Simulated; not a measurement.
# CsCdCl3, a composed functional: a self-consistent calculation at fixed positions

Program: an electronic-structure code (development build), plane waves with its own PAW datasets. The cell is strained, with displaced atoms. It was generated, and needn't be a real material.

## Input

Lengths are in Å, energies in eV and positions fractional. Keys for the starting density, mixing and convergence are left out.

```yaml
crystal:
  lattice:
    - [5.070887, -0.071054, -0.055461]
    - [-0.071054, 5.221953, -0.093728]
    - [-0.055461, -0.093728, 5.222356]
  atoms:
    - { symbol: Cs, position: [0.987128, 0.942502, 0.989096] }
    - { symbol: Cd, position: [0.463184, 0.478462, 0.520775] }
    - { symbol: Cl, position: [0.01988, 0.482651, 0.495104] }
    - { symbol: Cl, position: [0.437689, 0.978971, 0.541246] }
    - { symbol: Cl, position: [0.484168, 0.498558, 0.046245] }
kpoints:
  mp_grid: { grid: [4, 4, 4], shift: [0.0, 0.5, 0.0] }
magnetization:
  spin_polarized: false
scf:
  occupations: { method: fermi_dirac, width: 0.028 }
  lower_state_search: "off"
hamiltonian:
  pseudopotentials: { kind: paw }
  xc: { exchange: { rpbe: 0.89, pbe: 0.11 }, correlation: lyp }
basis:
  ecutwfc: 420
```

## Result

- Free energy: -17192.1908 eV per cell, -3438.4382 eV per atom (its zero depends on the PAW datasets)
- Energy extrapolated to zero smearing: -17192.1908 eV per cell
- Valence electrons: 50
- k-points at the start of the run: 32
- Spin: not polarised

Electrons near each atom are the smooth valence density's integral over a sphere (radii in Å: Cs 1.40, Cd 1.40, Cl 1.28). The spheres may overlap, only waves up to 11 Å⁻¹ are summed, and the values aren't ionic charges.

| Atom | Electrons |
|---|---|
| Cs 1 | 6.70 |
| Cd 2 | 18.77 |
| Cl 3 | 6.36 |
| Cl 4 | 6.27 |
| Cl 5 | 6.28 |

Long-wave Fourier components of the smooth valence density, as its integral over the cell times exp(-iG·r), in electrons:

| h k l | d, Å | Re | Im |
|---|---|---|---|
| 0 0 1 | 5.219 | -16.6 | 2.28 |
| 0 1 0 | 5.218 | -17.0 | -0.10 |
| 1 0 0 | 5.069 | -15.8 | -6.81 |
| 0 1 -1 | 3.759 | 14.7 | 2.47 |
| 1 -1 0 | 3.688 | 14.7 | 0.59 |
| 1 0 -1 | 3.677 | 13.2 | 7.09 |
| 0 1 1 | 3.625 | 14.4 | 4.22 |
| 1 0 1 | 3.596 | 14.4 | 3.97 |
| 1 1 0 | 3.586 | 13.7 | 5.42 |
| 1 -1 1 | 3.025 | 0.15 | -1.66 |
| 1 1 -1 | 3.013 | 0.41 | -1.58 |
| 1 -1 -1 | 2.998 | -0.44 | -1.89 |
| 1 1 1 | 2.901 | -0.37 | -1.43 |
| 0 0 2 | 2.609 | 21.5 | -5.65 |

This state isn't known to be the ground state.
